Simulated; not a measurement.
# BeTa, PBE0: a self-consistent calculation at fixed positions

Program: an electronic-structure code (development build), plane waves with its own PAW datasets. The cell is a known structure type with other elements put in, then strained and with its atoms displaced. It was generated, and needn't be a real material.

## Input

Lengths are in Å, energies in eV and positions fractional. Keys for the starting density, mixing and convergence are left out.

```yaml
crystal:
  lattice:
    - [3.019693, -0.084088, -0.031446]
    - [-0.084088, 2.968474, -0.031752]
    - [-0.031446, -0.031752, 2.98962]
  atoms:
    - { symbol: Be, position: [0.973588, 0.027624, 0.050892] }
    - { symbol: Ta, position: [0.520594, 0.538818, 0.482026] }
kpoints:
  mp_grid: { grid: [4, 4, 4], shift: [0, 0, 0] }
magnetization:
  spin_polarized: false
scf:
  occupations: { method: fermi_dirac }
hamiltonian:
  pseudopotentials: { kind: paw }
  xc: pbe0
basis:
  ecutwfc: 420
```

## Result

The hybrid ran on the mesh above. Its free energy and density were then corrected to a 6×6×6 mesh, by adding the change that a PBE run showed between the two meshes.

- Free energy: -10022.7912 eV per cell, -5011.3956 eV per atom (its zero depends on the PAW datasets)
- Valence electrons: 15
- k-points at the start of the run: 36
- Spin: not polarised

Electrons near each atom are the smooth valence density's integral over a sphere (radii in Å: Be 1.31, Ta 1.40). The spheres may overlap, only waves up to 11 Å⁻¹ are summed, and the values aren't ionic charges.

| Atom | Electrons |
|---|---|
| Be 1 | 2.34 |
| Ta 2 | 11.28 |

Long-wave Fourier components of the smooth valence density, as its integral over the cell times exp(-iG·r), in electrons:

| h k l | d, Å | Re | Im |
|---|---|---|---|
| 1 0 0 | 3.016 | -5.90 | 0.99 |
| 0 0 1 | 2.989 | -5.84 | -0.99 |
| 0 1 0 | 2.964 | -5.65 | 1.46 |
| 1 -1 0 | 2.176 | 4.12 | 0.52 |
| 1 0 -1 | 2.146 | 3.84 | -0.83 |
| 0 1 -1 | 2.128 | 3.69 | -1.29 |
| 1 0 1 | 2.100 | 3.82 | -0.09 |
| 0 1 1 | 2.082 | 3.67 | -0.53 |
| 1 1 0 | 2.057 | 3.39 | -1.28 |
| 1 -1 1 | 1.760 | -2.50 | -0.56 |
| 1 -1 -1 | 1.759 | -2.58 | -0.06 |
| 1 1 -1 | 1.719 | -2.25 | 1.09 |
| 1 1 1 | 1.671 | -2.25 | 0.61 |
| 2 0 0 | 1.508 | 1.64 | -0.46 |

This state isn't known to be the ground state.
